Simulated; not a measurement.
# F6CaPb, LC-ωPBE: a self-consistent calculation at fixed positions

Program: an electronic-structure code (development build), plane waves with its own PAW datasets. The cell is a known structure type with other elements put in, at an estimated volume, with no exact symmetry. It was generated, and needn't be a real material.

## Input

Lengths are in Å, energies in eV and positions fractional. Keys for the starting density, mixing and convergence are left out.

```yaml
crystal:
  lattice:
    - [-0.06907542, 4.27555373, 4.21416806]
    - [4.31702261, -0.12622682, 4.27131947]
    - [4.22148206, 4.23716458, -0.03068526]
  atoms:
    - { symbol: F, position: [0.751743, 0.22722, 0.245742] }
    - { symbol: F, position: [0.256984, 0.766298, 0.235732] }
    - { symbol: F, position: [0.256863, 0.760478, 0.742985] }
    - { symbol: F, position: [0.760698, 0.242623, 0.77669] }
    - { symbol: F, position: [0.283858, 0.257398, 0.741338] }
    - { symbol: F, position: [0.751917, 0.76903, 0.251861] }
    - { symbol: Ca, position: [0.512304, 0.49386, 0.504031] }
    - { symbol: Pb, position: [0.003971, 0.028052, 0.980526] }
kpoints:
  mp_grid: { grid: [2, 2, 2], shift: [0, 0, 0] }
magnetization:
  spin_polarized: false
scf:
  occupations: { method: fermi_dirac }
hamiltonian:
  pseudopotentials: { kind: paw }
  xc: lc_wpbe
basis:
  ecutwfc: 420
```

## Result

The hybrid ran on the mesh above. Its free energy and density were then corrected to a 4×4×4 mesh, by adding the change that a PBE run showed between the two meshes.

- Free energy: -18575.3522 eV per cell, -2321.9190 eV per atom (its zero depends on the PAW datasets)
- Valence electrons: 66
- k-points at the start of the run: 8
- Spin: not polarised

Electrons near each atom are the smooth valence density's integral over a sphere (radii in Å: F 0.96, Ca 1.40, Pb 1.40). The spheres may overlap, only waves up to 11 Å⁻¹ are summed, and the values aren't ionic charges.

| Atom | Electrons |
|---|---|
| F 1 | 6.75 |
| F 2 | 6.69 |
| F 3 | 6.71 |
| F 4 | 6.78 |
| F 5 | 6.75 |
| F 6 | 6.72 |
| Ca 7 | 8.74 |
| Pb 8 | 12.04 |

Long-wave Fourier components of the smooth valence density, as its integral over the cell times exp(-iG·r), in electrons:

| h k l | d, Å | Re | Im |
|---|---|---|---|
| 0 1 0 | 5.064 | 5.49 | -1.97 |
| 1 0 0 | 4.975 | 1.39 | 0.41 |
| 0 0 1 | 4.918 | 3.80 | 1.28 |
| 1 1 1 | 4.871 | 4.63 | -0.29 |
| 1 0 1 | 4.316 | 29.3 | 0.33 |
| 0 1 1 | 4.301 | 29.2 | -2.99 |
| 1 1 0 | 4.257 | 29.0 | -0.59 |
| 1 -1 0 | 3.107 | 1.97 | 1.18 |
| 0 1 -1 | 3.062 | 1.87 | -0.76 |
| 1 2 1 | 3.034 | 2.23 | -1.78 |
| 1 0 -1 | 3.017 | 1.94 | 0.59 |
| 2 1 1 | 3.001 | 2.46 | 3.72 |
| 1 1 2 | 2.990 | 2.24 | -1.02 |
| 1 -1 1 | 2.643 | 1.08 | 2.61 |

This state isn't known to be the ground state.
